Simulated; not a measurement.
# Rh4Dy2, PBE: a self-consistent calculation at fixed positions

Program: an electronic-structure code (development build), plane waves with its own PAW datasets. The cell is a known structure type with other elements put in, then strained and with its atoms displaced. It was generated, and needn't be a real material.

## Input

Lengths are in Å, energies in eV and positions fractional. Keys for the starting density, mixing and convergence are left out.

```yaml
crystal:
  lattice:
    - [0.003027, 3.934273, 3.933566]
    - [3.935362, 0.001945, 3.934648]
    - [3.9373, 3.937293, 8.0e-06]
  atoms:
    - { symbol: Rh, position: [0.666318, 0.605459, 0.590638], spin: 1.0 }
    - { symbol: Rh, position: [0.073093, 0.6219, 0.67533], spin: 1.0 }
    - { symbol: Rh, position: [0.660665, 0.673327, 0.040367], spin: 1.0 }
    - { symbol: Rh, position: [0.6108, 0.087848, 0.640452], spin: 1.0 }
    - { symbol: Dy, position: [0.014063, 0.002656, 0.998342], spin: 5.0 }
    - { symbol: Dy, position: [0.228564, 0.249435, 0.323305], spin: 5.0 }
kpoints:
  mp_grid: { grid: [4, 4, 4], shift: [0.5, 0.5, 0.0] }
magnetization:
  spin_polarized: true
scf:
  occupations: { method: gaussian, width: 0.0922 }
hamiltonian:
  pseudopotentials: { kind: paw }
  xc: pbe
basis:
  ecutwfc: 420
```

## Result

- Free energy: -46823.2887 eV per cell, -7803.8814 eV per atom (its zero depends on the PAW datasets)
- Energy extrapolated to zero smearing: -46823.2445 eV per cell
- Valence electrons: 108
- k-points at the start of the run: 32
- Spin: collinear
- Total spin moment of the cell: about 9.4 μB

Electrons near each atom are the smooth valence density's integral over a sphere (radii in Å: Rh 1.40, Dy 1.40). The spheres may overlap, only waves up to 11 Å⁻¹ are summed, and the values aren't ionic charges. The spin moments are the program's own, from other spheres that don't overlap.

| Atom | Electrons | Spin moment, μB |
|---|---|---|
| Rh 1 | 16.19 | 0.00 |
| Rh 2 | 16.50 | 0.00 |
| Rh 3 | 16.60 | 0.00 |
| Rh 4 | 16.37 | 0.00 |
| Dy 5 | 17.80 | 4.66 |
| Dy 6 | 17.81 | 4.67 |

Long-wave Fourier components of the smooth valence density, as its integral over the cell times exp(-iG·r), in electrons:

| h k l | d, Å | Re | Im |
|---|---|---|---|
| 1 1 1 | 4.545 | 3.31 | -7.47 |
| 0 0 1 | 4.545 | -4.56 | 12.9 |
| 0 1 0 | 4.542 | 0.43 | 6.88 |
| 1 0 0 | 4.540 | 5.40 | 9.22 |
| 0 1 1 | 3.935 | -2.56 | 7.27 |
| 1 0 1 | 3.935 | -3.93 | 2.95 |
| 1 1 0 | 3.934 | -16.6 | -3.17 |
| 1 1 2 | 2.784 | 21.6 | -19.0 |
| 1 2 1 | 2.783 | 23.8 | -14.0 |
| 0 1 -1 | 2.783 | 25.6 | 11.6 |
| 2 1 1 | 2.782 | 23.3 | -5.15 |
| 1 0 -1 | 2.782 | 24.9 | 3.66 |
| 1 -1 0 | 2.781 | 23.3 | -3.84 |
| 1 2 2 | 2.374 | 21.7 | -12.0 |

This state isn't known to be the ground state. An open f shell has many self-consistent states, and a run often ends in a higher one.
